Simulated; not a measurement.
# F, a composed functional: a self-consistent calculation at fixed positions

Program: an electronic-structure code (development build), plane waves with its own PAW datasets. The system is an isolated atom, molecule or cluster in a periodic box.

## Input

Lengths are in Å, energies in eV and positions fractional. Keys for the starting density, mixing and convergence are left out.

```yaml
crystal:
  lattice:
    - [8.993427, 0.0, 0.0]
    - [0.0, 8.751802, 0.0]
    - [0.0, 0.0, 8.294523]
  atoms:
    - { symbol: F, position: [0.193941, 0.848926, 0.886257] }
kpoints:
  mp_grid: { grid: [1, 1, 1], shift: [0.0, 0.0, 0.0] }
magnetization:
  spin_polarized: false
scf:
  occupations: { method: fermi_dirac }
  lower_state_search: "off"
hamiltonian:
  pseudopotentials: { kind: paw }
  xc: { exchange: { slater: 0.76, b88: 0.24 }, correlation: vwn5 }
basis:
  ecutwfc: 420
```

## Result

- Free energy: -795.2311 eV per cell, -795.2311 eV per atom (its zero depends on the PAW datasets)
- Energy extrapolated to zero smearing: -795.0959 eV per cell
- Valence electrons: 7
- k-points at the start of the run: 1
- Spin: not polarised

Electrons near each atom are the smooth valence density's integral over a sphere (radii in Å: F 0.96). The spheres may overlap, only waves up to 11 Å⁻¹ are summed, and the values aren't ionic charges.

| Atom | Electrons |
|---|---|
| F 1 | 6.24 |

Long-wave Fourier components of the smooth valence density, as its integral over the cell times exp(-iG·r), in electrons:

| h k l | d, Å | Re | Im |
|---|---|---|---|
| 1 0 0 | 8.993 | 2.33 | -6.35 |
| 0 1 0 | 8.752 | 3.93 | 5.49 |
| 0 0 1 | 8.294 | 5.08 | 4.41 |
| 1 1 0 | 6.272 | 6.29 | -1.74 |
| 1 -1 0 | 6.272 | -3.67 | -5.40 |
| 1 0 1 | 6.097 | 5.69 | -3.14 |
| 1 0 -1 | 6.097 | -2.30 | -6.08 |
| 0 1 1 | 6.020 | -0.60 | 6.46 |
| 0 1 -1 | 6.020 | 6.31 | 1.51 |
| 1 1 1 | 5.003 | 5.66 | 2.70 |
| 1 1 -1 | 5.003 | 3.47 | -5.23 |
| 1 -1 1 | 5.003 | 0.74 | -6.24 |
| 1 -1 -1 | 5.003 | -6.07 | -1.61 |
| 2 0 0 | 4.497 | -4.67 | -3.97 |

This state isn't known to be the ground state.
